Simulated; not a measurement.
# La3Ni3Tl2, a composed functional: a self-consistent calculation at fixed positions

Program: an electronic-structure code (development build), plane waves with its own PAW datasets. The cell is a crystal's, with a point defect. It was generated, and needn't be a real material.

## Input

Lengths are in Å, energies in eV and positions fractional. Keys for the starting density, mixing and convergence are left out.

```yaml
crystal:
  lattice:
    - [7.79953, 0.000897, -0.019047]
    - [-3.898989, 6.650603, 0.024617]
    - [-0.009743, 0.008915, 3.96674]
  atoms:
    - { symbol: La, position: [0.588394, 0.015463, 0.546838] }
    - { symbol: La, position: [0.401855, 0.399778, 0.543463] }
    - { symbol: La, position: [0.00766, 0.599047, 0.556018] }
    - { symbol: Ni, position: [0.018947, 0.044512, 0.507011] }
    - { symbol: Tl, position: [0.268324, 0.01704, 0.994303] }
    - { symbol: Tl, position: [0.742926, 0.749989, 0.018487] }
    - { symbol: Ni, position: [0.334956, 0.653576, 0.994522] }
    - { symbol: Ni, position: [0.681852, 0.342996, 0.963113] }
kpoints:
  mp_grid: { grid: [3, 3, 5], shift: [0.5, 0.0, 0.5] }
magnetization:
  spin_polarized: false
scf:
  occupations: { method: fermi_dirac, width: 0.0896 }
  lower_state_search: "off"
hamiltonian:
  pseudopotentials: { kind: paw }
  xc: { exchange: { slater: 0.78, rpw86: 0.22 }, correlation: vwn5 }
basis:
  ecutwfc: 420
```

## Result

- Free energy: -58333.5085 eV per cell, -7291.6886 eV per atom (its zero depends on the PAW datasets)
- Energy extrapolated to zero smearing: -58333.4237 eV per cell
- Valence electrons: 113
- k-points at the start of the run: 23
- Spin: not polarised

Electrons near each atom are the smooth valence density's integral over a sphere (radii in Å: La 1.40, Ni 1.38, Tl 1.40). The spheres may overlap, only waves up to 11 Å⁻¹ are summed, and the values aren't ionic charges.

| Atom | Electrons |
|---|---|
| La 1 | 8.26 |
| La 2 | 8.26 |
| La 3 | 8.20 |
| Ni 4 | 17.30 |
| Tl 5 | 11.46 |
| Tl 6 | 11.37 |
| Ni 7 | 17.45 |
| Ni 8 | 17.53 |

Long-wave Fourier components of the smooth valence density, as its integral over the cell times exp(-iG·r), in electrons:

| h k l | d, Å | Re | Im |
|---|---|---|---|
| 1 0 0 | 6.729 | -6.43 | -2.00 |
| 1 -1 0 | 6.728 | 5.46 | -8.04 |
| 0 1 0 | 6.651 | 3.06 | 4.26 |
| 0 0 1 | 3.967 | 15.8 | 9.42 |
| 2 -1 0 | 3.900 | 29.2 | -4.13 |
| 1 1 0 | 3.855 | 26.2 | -3.66 |
| 1 -2 0 | 3.854 | 37.1 | -2.38 |
| 1 -1 -1 | 3.427 | -19.7 | -4.38 |
| 1 0 -1 | 3.420 | -24.2 | 4.23 |
| 1 0 1 | 3.414 | -26.7 | 0.91 |
| 0 1 1 | 3.414 | -15.8 | 9.28 |
| 1 -1 1 | 3.407 | -13.8 | -11.6 |
| 0 1 -1 | 3.400 | -22.6 | 13.8 |
| 2 0 0 | 3.365 | -9.21 | -0.80 |

This state isn't known to be the ground state.
